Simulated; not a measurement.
# TlSc3B, a composed functional: a self-consistent calculation at fixed positions

Program: an electronic-structure code (development build), plane waves with its own PAW datasets. The cell is strained, with displaced atoms. It was generated, and needn't be a real material.

## Input

Lengths are in Å, energies in eV and positions fractional. Keys for the starting density, mixing and convergence are left out.

```yaml
crystal:
  lattice:
    - [4.617352, 0.005625, -0.023094]
    - [0.005625, 4.706605, 0.040307]
    - [-0.023094, 0.040307, 4.524159]
  atoms:
    - { symbol: Tl, position: [0.993789, 0.984036, 0.994902] }
    - { symbol: Sc, position: [0.979284, 0.510064, 0.50452] }
    - { symbol: Sc, position: [0.502005, 0.004944, 0.486053] }
    - { symbol: Sc, position: [0.486843, 0.490459, 0.005043] }
    - { symbol: B, position: [0.504658, 0.528667, 0.521519] }
kpoints:
  mp_grid: { grid: [4, 4, 4], shift: [0.0, 0.5, 0.0] }
magnetization:
  spin_polarized: false
scf:
  occupations: { method: methfessel_paxton, width: 0.0203 }
  lower_state_search: "off"
hamiltonian:
  pseudopotentials: { kind: paw }
  xc:
    exchange: { pbe: { weight: 1.0, kappa: 1.104, mu: 0.1339 } }
    correlation: lyp
basis:
  ecutwfc: 420
```

## Result

- Free energy: -17778.8759 eV per cell, -3555.7752 eV per atom (its zero depends on the PAW datasets)
- Energy extrapolated to zero smearing: -17778.8758 eV per cell
- Valence electrons: 49
- k-points at the start of the run: 32
- Spin: not polarised

Electrons near each atom are the smooth valence density's integral over a sphere (radii in Å: Tl 1.40, Sc 1.40, B 1.15). The spheres may overlap, only waves up to 11 Å⁻¹ are summed, and the values aren't ionic charges.

| Atom | Electrons |
|---|---|
| Tl 1 | 11.45 |
| Sc 2 | 9.65 |
| Sc 3 | 9.62 |
| Sc 4 | 9.68 |
| B 5 | 3.01 |

Long-wave Fourier components of the smooth valence density, as its integral over the cell times exp(-iG·r), in electrons:

| h k l | d, Å | Re | Im |
|---|---|---|---|
| 0 1 0 | 4.706 | -0.96 | 1.23 |
| 1 0 0 | 4.617 | -1.03 | 0.99 |
| 0 0 1 | 4.524 | -0.93 | -0.11 |
| 1 1 0 | 3.300 | 2.50 | 1.45 |
| 1 -1 0 | 3.292 | 2.74 | -1.48 |
| 0 1 1 | 3.290 | 2.47 | -0.76 |
| 1 0 -1 | 3.248 | 2.66 | -2.27 |
| 0 1 -1 | 3.233 | 2.60 | 0.37 |
| 1 0 1 | 3.215 | 2.52 | -0.30 |
| 1 -1 -1 | 2.687 | 21.8 | 0.28 |
| 1 1 1 | 2.672 | 21.8 | 2.56 |
| 1 1 -1 | 2.660 | 21.5 | 1.51 |
| 1 -1 1 | 2.637 | 21.4 | 1.28 |
| 0 2 0 | 2.353 | 20.5 | 0.29 |

This state isn't known to be the ground state.
